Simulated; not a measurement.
# Si3O8, a composed functional: a self-consistent calculation at fixed positions

Program: an electronic-structure code (development build), plane waves with its own PAW datasets. The cell is a crystal's, with a point defect. It was generated, and needn't be a real material.

## Input

Lengths are in Å, energies in eV and positions fractional. Keys for the starting density, mixing and convergence are left out.

```yaml
crystal:
  lattice:
    - [4.169776, -0.000915, 0.022556]
    - [-0.001127, 5.228084, -0.020849]
    - [0.024745, -0.01857, 4.65261]
  atoms:
    - { symbol: Si, position: [0.979452, 0.206047, 0.232719] }
    - { symbol: Si, position: [0.518076, 0.353572, 0.76842] }
    - { symbol: Si, position: [0.97918, 0.879712, 0.775872] }
    - { symbol: O, position: [0.707696, 0.622524, 0.906287] }
    - { symbol: O, position: [0.774338, 0.874728, 0.425492] }
    - { symbol: O, position: [0.207465, 0.859247, 0.053681] }
    - { symbol: O, position: [0.26847, 0.604852, 0.54825] }
    - { symbol: O, position: [0.258836, 0.383741, 0.073852] }
    - { symbol: O, position: [0.228642, 0.139276, 0.577258] }
    - { symbol: O, position: [0.761681, 0.113813, 0.890343] }
    - { symbol: O, position: [0.723939, 0.378491, 0.44614] }
kpoints:
  mp_grid: { grid: [4, 4, 4], shift: [0.5, 0.0, 0.5] }
magnetization:
  spin_polarized: false
scf:
  occupations: { method: fermi_dirac }
  lower_state_search: "off"
hamiltonian:
  pseudopotentials: { kind: paw }
  xc: { exchange: { b88: 0.7, slater: 0.3 }, correlation: pbe }
basis:
  ecutwfc: 420
```

## Result

- Free energy: -6369.0071 eV per cell, -579.0006 eV per atom (its zero depends on the PAW datasets)
- Energy extrapolated to zero smearing: -6368.8466 eV per cell
- Valence electrons: 60
- k-points at the start of the run: 32
- Spin: not polarised

Electrons near each atom are the smooth valence density's integral over a sphere (radii in Å: Si 1.40, O 0.95). The spheres may overlap, only waves up to 11 Å⁻¹ are summed, and the values aren't ionic charges.

| Atom | Electrons |
|---|---|
| Si 1 | 5.25 |
| Si 2 | 6.20 |
| Si 3 | 6.39 |
| O 4 | 5.65 |
| O 5 | 5.45 |
| O 6 | 5.62 |
| O 7 | 5.36 |
| O 8 | 5.78 |
| O 9 | 5.69 |
| O 10 | 6.01 |
| O 11 | 5.76 |

Long-wave Fourier components of the smooth valence density, as its integral over the cell times exp(-iG·r), in electrons:

| h k l | d, Å | Re | Im |
|---|---|---|---|
| 0 1 0 | 5.228 | -0.38 | -2.47 |
| 0 0 1 | 4.652 | -0.33 | 4.10 |
| 1 0 0 | 4.170 | 1.87 | 0.61 |
| 0 1 -1 | 3.489 | 0.64 | 0.74 |
| 0 1 1 | 3.462 | 1.06 | 2.31 |
| 1 -1 0 | 3.260 | 6.14 | 0.70 |
| 1 1 0 | 3.259 | 5.34 | 2.34 |
| 1 0 1 | 3.122 | -1.66 | -2.55 |
| 1 0 -1 | 3.089 | 2.44 | 0.41 |
| 1 -1 1 | 2.687 | 0.44 | 0.90 |
| 1 1 1 | 2.674 | 1.50 | 0.91 |
| 1 1 -1 | 2.665 | -0.05 | -0.83 |
| 1 -1 -1 | 2.653 | -0.85 | -0.87 |
| 0 2 0 | 2.614 | 0.19 | 0.94 |

This state isn't known to be the ground state.
